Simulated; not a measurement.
# In3TeAs4Ca2, PBE: a self-consistent calculation at fixed positions

Program: an electronic-structure code (development build), plane waves with its own PAW datasets. The cell is a crystal's, with a point defect. It was generated, and needn't be a real material.

## Input

Lengths are in Å, energies in eV and positions fractional. Keys for the starting density, mixing and convergence are left out.

```yaml
crystal:
  lattice:
    - [4.259093, 0.097429, 0.065955]
    - [-2.04517, 3.683879, 0.013044]
    - [0.281839, 0.227081, 17.548657]
  atoms:
    - { symbol: In, position: [0.298676, 0.623615, 0.172019] }
    - { symbol: In, position: [0.575588, 0.276645, 0.668683] }
    - { symbol: Te, position: [0.312807, 0.677473, 0.330783] }
    - { symbol: In, position: [0.685482, 0.343443, 0.837315] }
    - { symbol: As, position: [0.33254, 0.736399, 0.608375] }
    - { symbol: As, position: [0.642334, 0.252178, 0.122274] }
    - { symbol: As, position: [0.336932, 0.609617, 0.889518] }
    - { symbol: As, position: [0.676496, 0.31839, 0.398355] }
    - { symbol: Ca, position: [0.986341, 0.983046, 0.006893] }
    - { symbol: Ca, position: [0.922864, 0.923389, 0.499436] }
kpoints:
  mp_grid: { grid: [5, 5, 1], shift: [0.5, 0.0, 0.0] }
magnetization:
  spin_polarized: false
scf:
  occupations: { method: fermi_dirac }
  lower_state_search: "off"
hamiltonian:
  pseudopotentials: { kind: paw }
  xc: pbe
basis:
  ecutwfc: 420
```

## Result

- Free energy: -46833.9837 eV per cell, -4683.3984 eV per atom (its zero depends on the PAW datasets)
- Energy extrapolated to zero smearing: -46833.9195 eV per cell
- Valence electrons: 135
- k-points at the start of the run: 13
- Spin: not polarised

Electrons near each atom are the smooth valence density's integral over a sphere (radii in Å: In 1.40, Te 1.40, As 1.40, Ca 1.40). The spheres may overlap, only waves up to 11 Å⁻¹ are summed, and the values aren't ionic charges.

| Atom | Electrons |
|---|---|
| In 1 | 11.58 |
| In 2 | 11.55 |
| Te 3 | 14.09 |
| In 4 | 11.54 |
| As 5 | 14.27 |
| As 6 | 14.18 |
| As 7 | 14.20 |
| As 8 | 14.09 |
| Ca 9 | 8.36 |
| Ca 10 | 8.46 |

Long-wave Fourier components of the smooth valence density, as its integral over the cell times exp(-iG·r), in electrons:

| h k l | d, Å | Re | Im |
|---|---|---|---|
| 0 0 1 | 17.538 | -2.61 | -3.74 |
| 0 0 2 | 8.769 | 1.96 | 1.80 |
| 0 0 3 | 5.846 | -2.29 | 2.05 |
| 0 0 4 | 4.385 | -49.8 | 3.13 |
| 1 0 0 | 3.769 | -30.2 | -3.38 |
| 0 1 0 | 3.729 | -20.1 | 0.60 |
| 1 0 1 | 3.715 | 0.25 | -4.46 |
| 0 1 1 | 3.665 | -2.11 | -6.41 |
| 1 0 -1 | 3.655 | 4.14 | 2.62 |
| 0 1 -1 | 3.630 | -6.05 | -7.65 |
| 1 -1 0 | 3.626 | -32.5 | 1.89 |
| 1 -1 1 | 3.561 | 11.6 | 11.5 |
| 1 -1 -1 | 3.541 | -0.12 | -1.06 |
| 1 0 2 | 3.513 | 14.0 | 10.6 |

This state isn't known to be the ground state.
